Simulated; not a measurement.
# RbCs, PBE: a self-consistent calculation at fixed positions

Program: an electronic-structure code (development build), plane waves with its own PAW datasets. The system is an isolated atom, molecule or cluster in a periodic box.

## Input

Lengths are in Å, energies in eV and positions fractional. Keys for the starting density, mixing and convergence are left out.

```yaml
crystal:
  lattice:
    - [14.676423, 0.0, 0.0]
    - [0.0, 14.676423, 0.0]
    - [0.0, 0.0, 14.676423]
  atoms:
    - { symbol: Rb, position: [0.5, 0.5, 0.327605805], spin: 2.0 }
    - { symbol: Cs, position: [0.5, 0.5, 0.672394195], spin: 0.0 }
kpoints:
  mp_grid: { grid: [1, 1, 1], shift: [0.0, 0.0, 0.0] }
magnetization:
  spin_polarized: true
scf:
  occupations: { method: fermi_dirac }
hamiltonian:
  pseudopotentials: { kind: paw }
  xc: pbe
basis:
  ecutwfc: 420
```

## Result

- Free energy: -8937.1330 eV per cell, -4468.5665 eV per atom (its zero depends on the PAW datasets)
- Energy extrapolated to zero smearing: -8937.1126 eV per cell
- Valence electrons: 18
- k-points at the start of the run: 1
- Spin: collinear, with every site's spin moment under 0.01 μB

Electrons near each atom are the smooth valence density's integral over a sphere (radii in Å: Rb 1.40, Cs 1.40). The spheres may overlap, only waves up to 11 Å⁻¹ are summed, and the values aren't ionic charges.

| Atom | Electrons |
|---|---|
| Rb 1 | 7.42 |
| Cs 2 | 6.65 |

Long-wave Fourier components of the smooth valence density, as its integral over the cell times exp(-iG·r), in electrons:

| h k l | d, Å | Re | Im |
|---|---|---|---|
| 0 0 1 | 14.676 | -8.15 | -0.20 |
| 0 1 0 | 14.676 | -17.0 | 0.00 |
| 1 0 0 | 14.676 | -17.0 | 0.00 |
| 0 1 1 | 10.378 | 7.70 | 0.26 |
| 0 1 -1 | 10.378 | 7.70 | -0.26 |
| 1 0 1 | 10.378 | 7.70 | 0.26 |
| 1 0 -1 | 10.378 | 7.70 | -0.26 |
| 1 1 0 | 10.378 | 16.1 | 0.00 |
| 1 -1 0 | 10.378 | 16.1 | 0.00 |
| 1 1 1 | 8.473 | -7.31 | -0.32 |
| 1 1 -1 | 8.473 | -7.31 | 0.32 |
| 1 -1 1 | 8.473 | -7.31 | -0.32 |
| 1 -1 -1 | 8.473 | -7.31 | 0.32 |
| 0 0 2 | 7.338 | -7.81 | 0.41 |

This state isn't known to be the ground state.
